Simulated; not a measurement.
# Bi2Ni2, PBE: a self-consistent calculation at fixed positions

Program: an electronic-structure code (development build), plane waves with its own PAW datasets. The cell is a known structure type with other elements put in, then strained and with its atoms displaced. It was generated, and needn't be a real material.

## Input

Lengths are in Å, energies in eV and positions fractional. Keys for the starting density, mixing and convergence are left out.

```yaml
crystal:
  lattice:
    - [4.471918, 0.025387, -0.010625]
    - [-2.213974, 3.891846, 0.036826]
    - [-0.013287, 0.045507, 5.664125]
  atoms:
    - { symbol: Bi, position: [0.33002, 0.739639, 0.246748] }
    - { symbol: Bi, position: [0.675771, 0.417288, 0.711262] }
    - { symbol: Ni, position: [0.926778, 0.033472, 0.978007], spin: 2, spin_axis: [0.28472, 0.02795, -0.9582] }
    - { symbol: Ni, position: [0.985672, 0.039473, 0.535614], spin: 2, spin_axis: [0.50445, 0.60384, 0.61717] }
kpoints:
  mp_grid: { grid: [5, 5, 3], shift: [0.0, 0.5, 0.0] }
magnetization:
  noncollinear: true
  spin_orbit: false
scf:
  occupations: { method: fermi_dirac }
hamiltonian:
  pseudopotentials: { kind: paw }
  xc: pbe
basis:
  ecutwfc: 420
```

## Result

- Free energy: -36471.6082 eV per cell, -9117.9021 eV per atom (its zero depends on the PAW datasets)
- Energy extrapolated to zero smearing: -36471.5531 eV per cell
- Valence electrons: 66
- k-points at the start of the run: 38
- Spin: spinor wavefunctions, with every site's spin moment under 0.01 μB

Electrons near each atom are the smooth valence density's integral over a sphere (radii in Å: Bi 1.40, Ni 1.38). The spheres may overlap, only waves up to 11 Å⁻¹ are summed, and the values aren't ionic charges.

| Atom | Electrons |
|---|---|
| Bi 1 | 12.72 |
| Bi 2 | 12.77 |
| Ni 3 | 17.28 |
| Ni 4 | 17.40 |

Long-wave Fourier components of the smooth valence density, as its integral over the cell times exp(-iG·r), in electrons:

| h k l | d, Å | Re | Im |
|---|---|---|---|
| 0 0 1 | 5.663 | -2.43 | 5.59 |
| 0 1 0 | 3.904 | 20.2 | -1.86 |
| 1 0 0 | 3.900 | 19.3 | 8.26 |
| 1 -1 0 | 3.861 | 17.2 | 9.80 |
| 0 1 1 | 3.239 | 15.8 | 0.01 |
| 1 0 1 | 3.218 | -16.2 | 8.22 |
| 1 -1 -1 | 3.209 | -12.5 | -4.89 |
| 1 0 -1 | 3.206 | 15.4 | -2.22 |
| 0 1 -1 | 3.190 | -11.5 | 3.18 |
| 1 -1 1 | 3.172 | 8.24 | 17.2 |
| 0 0 2 | 2.832 | 10.7 | -5.89 |
| 0 1 2 | 2.310 | 24.2 | -7.51 |
| 1 -1 -2 | 2.297 | 26.4 | 14.3 |
| 1 0 2 | 2.296 | 26.5 | 5.53 |

This state isn't known to be the ground state.
